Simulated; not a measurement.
# Cu2B4S7, PBE: a self-consistent calculation at fixed positions

Program: an electronic-structure code (development build), plane waves with its own PAW datasets. The cell is a crystal's, with a point defect. It was generated, and needn't be a real material.

## Input

Lengths are in Å, energies in eV and positions fractional. Keys for the starting density, mixing and convergence are left out.

```yaml
crystal:
  lattice:
    - [-0.141913, 4.560051, 4.535654]
    - [4.777213, -0.208973, 4.602714]
    - [4.771441, 4.621339, -0.203202]
  atoms:
    - { symbol: Cu, position: [0.011646, 0.969463, 0.00475] }
    - { symbol: Cu, position: [0.250766, 0.221917, 0.261355] }
    - { symbol: B, position: [0.635084, 0.634651, 0.610527] }
    - { symbol: B, position: [0.131239, 0.625581, 0.617049] }
    - { symbol: B, position: [0.611285, 0.628073, 0.118385] }
    - { symbol: B, position: [0.640716, 0.123204, 0.608218] }
    - { symbol: S, position: [0.385374, 0.369672, 0.40737] }
    - { symbol: S, position: [0.373871, 0.87144, 0.883984] }
    - { symbol: S, position: [0.879804, 0.386331, 0.86856] }
    - { symbol: S, position: [0.883401, 0.365538, 0.38958] }
    - { symbol: S, position: [0.853231, 0.864015, 0.8678] }
    - { symbol: S, position: [0.366173, 0.839336, 0.406863] }
    - { symbol: S, position: [0.855444, 0.872976, 0.400973] }
kpoints:
  mp_grid: { grid: [4, 3, 3], shift: [0.0, 0.5, 0.0] }
magnetization:
  spin_polarized: false
scf:
  occupations: { method: fermi_dirac }
  lower_state_search: "off"
hamiltonian:
  pseudopotentials: { kind: paw }
  xc: pbe
basis:
  ecutwfc: 420
```

## Result

- Free energy: -20181.4603 eV per cell, -1552.4200 eV per atom (its zero depends on the PAW datasets)
- Energy extrapolated to zero smearing: -20181.4082 eV per cell
- Valence electrons: 92
- k-points at the start of the run: 19
- Spin: not polarised

Electrons near each atom are the smooth valence density's integral over a sphere (radii in Å: Cu 1.40, B 1.15, S 1.32). The spheres may overlap, only waves up to 11 Å⁻¹ are summed, and the values aren't ionic charges.

| Atom | Electrons |
|---|---|
| Cu 1 | 19.37 |
| Cu 2 | 18.98 |
| B 3 | 2.28 |
| B 4 | 2.35 |
| B 5 | 2.27 |
| B 6 | 2.36 |
| S 7 | 5.32 |
| S 8 | 5.52 |
| S 9 | 5.21 |
| S 10 | 5.43 |
| S 11 | 5.40 |
| S 12 | 5.42 |
| S 13 | 5.38 |

Long-wave Fourier components of the smooth valence density, as its integral over the cell times exp(-iG·r), in electrons:

| h k l | d, Å | Re | Im |
|---|---|---|---|
| 0 1 0 | 5.577 | 19.3 | -6.12 |
| 0 0 1 | 5.569 | 7.19 | -15.8 |
| 1 0 0 | 5.464 | 16.8 | -11.4 |
| 1 1 1 | 5.253 | 13.9 | 10.1 |
| 0 1 1 | 4.842 | -0.41 | 5.41 |
| 1 0 1 | 4.688 | -0.30 | 3.57 |
| 1 1 0 | 4.663 | -0.10 | -5.26 |
| 1 -1 0 | 3.423 | 26.6 | -5.36 |
| 1 0 -1 | 3.410 | 33.6 | 0.00 |
| 0 1 -1 | 3.407 | 33.2 | 7.12 |
| 1 1 2 | 3.315 | 33.7 | 1.05 |
| 1 2 1 | 3.310 | 26.5 | 7.61 |
| 2 1 1 | 3.214 | 27.2 | 2.62 |
| 1 -1 -1 | 2.935 | 14.9 | 13.5 |

This state isn't known to be the ground state.
